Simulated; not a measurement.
# Sc2N6Fe, revPBE: a self-consistent calculation at fixed positions

Program: an electronic-structure code (development build), plane waves with its own PAW datasets. The cell is a known structure type with other elements put in, at an estimated volume. It was generated, and needn't be a real material.

## Input

Lengths are in Å, energies in eV and positions fractional. Keys for the starting density, mixing and convergence are left out.

```yaml
crystal:
  lattice:
    - [6.504176, 0.0, 0.0]
    - [-3.252088, 5.632785, 0.0]
    - [0.0, 0.0, 3.042694]
  atoms:
    - { symbol: Sc, position: [0.3333, 0.6667, 0.5] }
    - { symbol: Sc, position: [0.6667, 0.3333, 0.5] }
    - { symbol: "N", position: [0.5961, 0.0, 0.0] }
    - { symbol: "N", position: [0.4039, 0.4039, 0.0] }
    - { symbol: "N", position: [0.0, 0.5961, 0.0] }
    - { symbol: "N", position: [0.2428, 0.0, 0.5] }
    - { symbol: "N", position: [0.7572, 0.7572, 0.5] }
    - { symbol: "N", position: [0.0, 0.2428, 0.5] }
    - { symbol: Fe, position: [0.0, 0.0, 0.0] }
kpoints:
  mp_grid: { grid: [3, 3, 6], shift: [0.0, 0.0, 0.0] }
magnetization:
  spin_polarized: false
scf:
  occupations: { method: fermi_dirac }
  lower_state_search: "off"
hamiltonian:
  pseudopotentials: { kind: paw }
  xc: revpbe
basis:
  ecutwfc: 420
```

## Result

- Free energy: -11062.9412 eV per cell, -1229.2157 eV per atom (its zero depends on the PAW datasets)
- Energy extrapolated to zero smearing: -11062.7625 eV per cell
- Valence electrons: 68
- k-points at the start of the run: 16
- Spin: not polarised

Electrons near each atom are the smooth valence density's integral over a sphere (radii in Å: Sc 1.40, N 1.02, Fe 1.40). The spheres may overlap, only waves up to 11 Å⁻¹ are summed, and the values aren't ionic charges.

| Atom | Electrons |
|---|---|
| Sc 1 | 9.38 |
| Sc 2 | 9.38 |
| N 3 | 4.41 |
| N 4 | 4.41 |
| N 5 | 4.41 |
| N 6 | 4.39 |
| N 7 | 4.39 |
| N 8 | 4.39 |
| Fe 9 | 15.44 |

Long-wave Fourier components of the smooth valence density, as its integral over the cell times exp(-iG·r), in electrons:

| h k l | d, Å | Re | Im |
|---|---|---|---|
| 1 0 0 | 5.633 | 7.20 | 0.00 |
| 0 1 0 | 5.633 | 7.20 | 0.00 |
| 1 -1 0 | 5.633 | 7.18 | 0.00 |
| 1 1 0 | 3.252 | 17.3 | 0.67 |
| 2 -1 0 | 3.252 | 17.3 | -0.67 |
| 1 -2 0 | 3.252 | 17.3 | 0.67 |
| 0 0 1 | 3.043 | -1.27 | 0.00 |
| 2 0 0 | 2.816 | 7.24 | 0.00 |
| 0 2 0 | 2.816 | 7.24 | 0.00 |
| 2 -2 0 | 2.816 | 7.25 | 0.00 |
| 0 1 1 | 2.677 | 11.0 | 0.00 |
| 0 1 -1 | 2.677 | 11.0 | 0.00 |
| 1 0 1 | 2.677 | 11.0 | 0.00 |
| 1 0 -1 | 2.677 | 11.0 | 0.00 |

This state isn't known to be the ground state.
